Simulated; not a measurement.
# Au6Ge4N4, a composed functional: a self-consistent calculation at fixed positions

Program: an electronic-structure code (development build), plane waves with its own PAW datasets. The cell is a known structure type with other elements put in, at an estimated volume. It was generated, and needn't be a real material.

## Input

Lengths are in Å, energies in eV and positions fractional. Keys for the starting density, mixing and convergence are left out.

```yaml
crystal:
  lattice:
    - [8.148005, 0.0, 0.0]
    - [0.0, 3.502956, 0.0]
    - [-3.319536, 0.0, 8.04583]
  atoms:
    - { symbol: Au, position: [0.3165, 0.25, 0.9442] }
    - { symbol: Au, position: [0.6835, 0.75, 0.0558] }
    - { symbol: Au, position: [0.5202, 0.25, 0.6701] }
    - { symbol: Au, position: [0.4798, 0.75, 0.3299] }
    - { symbol: Au, position: [0.1175, 0.25, 0.3522] }
    - { symbol: Au, position: [0.8825, 0.75, 0.6478] }
    - { symbol: Ge, position: [0.758, 0.25, 0.3485] }
    - { symbol: Ge, position: [0.242, 0.75, 0.6515] }
    - { symbol: Ge, position: [0.9155, 0.25, 0.9441] }
    - { symbol: Ge, position: [0.0845, 0.75, 0.0559] }
    - { symbol: "N", position: [0.6804, 0.25, 0.5108] }
    - { symbol: "N", position: [0.3196, 0.75, 0.4892] }
    - { symbol: "N", position: [0.5733, 0.25, 0.1784] }
    - { symbol: "N", position: [0.4267, 0.75, 0.8216] }
kpoints:
  mp_grid: { grid: [3, 5, 3], shift: [0.5, 0.5, 0.0] }
magnetization:
  spin_polarized: false
scf:
  occupations: { method: fermi_dirac }
  lower_state_search: "off"
hamiltonian:
  pseudopotentials: { kind: paw }
  xc: { exchange: r2scan, correlation: pbesol }
basis:
  ecutwfc: 500
```

## Result

- Free energy: -97824.2173 eV per cell, -6987.4441 eV per atom (its zero depends on the PAW datasets)
- Energy extrapolated to zero smearing: -97824.1200 eV per cell
- Valence electrons: 190
- k-points at the start of the run: 15
- Spin: not polarised

Electrons near each atom are the smooth valence density's integral over a sphere (radii in Å: Au 1.40, Ge 1.40, N 1.02). The spheres may overlap, only waves up to 11 Å⁻¹ are summed, and the values aren't ionic charges.

| Atom | Electrons |
|---|---|
| Au 1 | 17.71 |
| Au 2 | 17.71 |
| Au 3 | 17.73 |
| Au 4 | 17.73 |
| Au 5 | 17.69 |
| Au 6 | 17.69 |
| Ge 7 | 14.28 |
| Ge 8 | 14.28 |
| Ge 9 | 13.20 |
| Ge 10 | 13.20 |
| N 11 | 4.87 |
| N 12 | 4.87 |
| N 13 | 4.99 |
| N 14 | 4.99 |

Long-wave Fourier components of the smooth valence density, as its integral over the cell times exp(-iG·r), in electrons:

| h k l | d, Å | Re | Im |
|---|---|---|---|
| 0 0 1 | 8.046 | -0.87 | 0.00 |
| 1 0 0 | 7.532 | -11.7 | 0.00 |
| 1 0 -1 | 6.987 | 0.45 | 0.00 |
| 1 0 1 | 4.680 | 15.2 | 0.00 |
| 1 0 -2 | 4.294 | 1.24 | 0.00 |
| 2 0 -1 | 4.056 | 31.1 | 0.00 |
| 0 0 2 | 4.023 | 11.1 | 0.00 |
| 2 0 0 | 3.766 | -0.10 | 0.00 |
| 2 0 -2 | 3.493 | -8.73 | 0.00 |
| 0 1 1 | 3.212 | -5.05 | 0.00 |
| 0 1 -1 | 3.212 | 5.05 | 0.00 |
| 1 1 0 | 3.176 | 3.51 | 0.00 |
| 1 -1 0 | 3.176 | -3.51 | 0.00 |
| 1 1 -1 | 3.131 | 8.85 | 0.00 |

This state isn't known to be the ground state.
